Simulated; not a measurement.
# ReAlGeH, r2SCAN: a self-consistent calculation at fixed positions

Program: an electronic-structure code (development build), plane waves with its own PAW datasets. The cell is a known structure type with other elements put in, at an estimated volume. It was generated, and needn't be a real material.

## Input

Lengths are in Å, energies in eV and positions fractional. Keys for the starting density, mixing and convergence are left out.

```yaml
crystal:
  lattice:
    - [1.951243, 3.37965, 0.0]
    - [-1.951243, 3.37965, 0.0]
    - [0.0, 0.0, 4.685006]
  atoms:
    - { symbol: Re, position: [0.0, 0.0, 0.0] }
    - { symbol: Al, position: [0.66667, 0.66666, 0.5395] }
    - { symbol: Ge, position: [0.33333, 0.33334, 0.4551] }
    - { symbol: H, position: [0.66667, 0.66666, 0.8703] }
kpoints:
  mp_grid: { grid: [5, 5, 4], shift: [0.0, 0.0, 0.5] }
magnetization:
  spin_polarized: false
scf:
  occupations: { method: fermi_dirac }
  lower_state_search: "off"
hamiltonian:
  pseudopotentials: { kind: paw }
  xc: r2scan
basis:
  ecutwfc: 500
```

## Result

- Free energy: -15733.7984 eV per cell, -3933.4496 eV per atom (its zero depends on the PAW datasets)
- Energy extrapolated to zero smearing: -15733.7279 eV per cell
- Valence electrons: 33
- k-points at the start of the run: 14
- Spin: not polarised

Electrons near each atom are the smooth valence density's integral over a sphere (radii in Å: Re 1.40, Al 1.40, Ge 1.40, H 0.66). The spheres may overlap, only waves up to 11 Å⁻¹ are summed, and the values aren't ionic charges.

| Atom | Electrons |
|---|---|
| Re 1 | 13.08 |
| Al 2 | 2.64 |
| Ge 3 | 13.25 |
| H 4 | 0.68 |

Long-wave Fourier components of the smooth valence density, as its integral over the cell times exp(-iG·r), in electrons:

| h k l | d, Å | Re | Im |
|---|---|---|---|
| 0 0 1 | 4.685 | -0.77 | -2.27 |
| 1 0 0 | 3.380 | 3.31 | -7.67 |
| 0 1 0 | 3.380 | 3.31 | -7.67 |
| 1 1 0 | 3.380 | 3.31 | 7.67 |
| 0 1 1 | 2.741 | 9.03 | 8.76 |
| 0 1 -1 | 2.741 | 14.4 | 6.74 |
| 1 0 1 | 2.741 | 9.03 | 8.76 |
| 1 0 -1 | 2.741 | 14.4 | 6.74 |
| 1 1 1 | 2.741 | 14.4 | -6.74 |
| 1 1 -1 | 2.741 | 9.03 | -8.76 |
| 0 0 2 | 2.342 | 12.8 | 4.90 |
| 1 -1 0 | 1.951 | 11.8 | 0.00 |
| 2 1 0 | 1.951 | 11.8 | 0.00 |
| 1 2 0 | 1.951 | 11.8 | 0.00 |

This state isn't known to be the ground state.
